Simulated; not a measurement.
# Th4S8, r2SCAN: a self-consistent calculation at fixed positions

Program: an electronic-structure code (development build), plane waves with its own PAW datasets. The cell matches entry 7222862 of the Crystallography Open Database, at 1.025 times its volume per atom.

## Input

Lengths are in Å, energies in eV and positions fractional. Keys for the starting density, mixing and convergence are left out.

```yaml
crystal:
  lattice:
    - [7.32758408, 0.0, 0.0]
    - [0.0, 4.30862347, 0.0]
    - [0.0, 0.0, 8.68682218]
  atoms:
    - { symbol: Th, position: [0.24745, 0.25, 0.11982] }
    - { symbol: Th, position: [0.25255, 0.75, 0.61982] }
    - { symbol: Th, position: [0.74745, 0.25, 0.38018] }
    - { symbol: Th, position: [0.75255, 0.75, 0.88018] }
    - { symbol: S, position: [0.8597, 0.25, 0.0698] }
    - { symbol: S, position: [0.6403, 0.75, 0.5698] }
    - { symbol: S, position: [0.3597, 0.25, 0.4302] }
    - { symbol: S, position: [0.1403, 0.75, 0.9302] }
    - { symbol: S, position: [0.9703, 0.25, 0.6662] }
    - { symbol: S, position: [0.5297, 0.75, 0.1662] }
    - { symbol: S, position: [0.4703, 0.25, 0.8338] }
    - { symbol: S, position: [0.0297, 0.75, 0.3338] }
kpoints:
  mp_grid: { grid: [3, 4, 2], shift: [0.0, 0.5, 0.0] }
magnetization:
  spin_polarized: false
scf:
  occupations: { method: fermi_dirac, width: 0.0119 }
  lower_state_search: "off"
hamiltonian:
  pseudopotentials: { kind: paw }
  xc: r2scan
basis:
  ecutwfc: 500
```

## Result

- Free energy: -60252.3566 eV per cell, -5021.0297 eV per atom (its zero depends on the PAW datasets)
- Energy extrapolated to zero smearing: -60252.3566 eV per cell
- Valence electrons: 96
- k-points at the start of the run: 8
- Spin: not polarised

Electrons near each atom are the smooth valence density's integral over a sphere (radii in Å: Th 1.40, S 1.32). The spheres may overlap, only waves up to 11 Å⁻¹ are summed, and the values aren't ionic charges.

| Atom | Electrons |
|---|---|
| Th 1 | 8.42 |
| Th 2 | 8.42 |
| Th 3 | 8.42 |
| Th 4 | 8.42 |
| S 5 | 5.54 |
| S 6 | 5.54 |
| S 7 | 5.54 |
| S 8 | 5.54 |
| S 9 | 5.37 |
| S 10 | 5.37 |
| S 11 | 5.37 |
| S 12 | 5.37 |

Long-wave Fourier components of the smooth valence density, as its integral over the cell times exp(-iG·r), in electrons:

| h k l | d, Å | Re | Im |
|---|---|---|---|
| 1 0 1 | 5.601 | 1.98 | 0.00 |
| 1 0 -1 | 5.601 | 1.98 | 0.00 |
| 0 0 2 | 4.343 | 4.31 | 0.00 |
| 0 1 1 | 3.860 | -8.93 | 0.00 |
| 0 1 -1 | 3.860 | 8.93 | 0.00 |
| 1 0 2 | 3.736 | -10.7 | 0.00 |
| 1 0 -2 | 3.736 | 10.7 | 0.00 |
| 2 0 0 | 3.664 | -10.7 | 0.00 |
| 1 1 1 | 3.415 | -5.98 | 0.00 |
| 1 1 -1 | 3.415 | -5.98 | 0.00 |
| 1 -1 1 | 3.415 | 5.98 | 0.00 |
| 1 -1 -1 | 3.415 | 5.98 | 0.00 |
| 2 0 1 | 3.376 | 1.03 | 0.00 |
| 2 0 -1 | 3.376 | -1.03 | 0.00 |

This state isn't known to be the ground state.
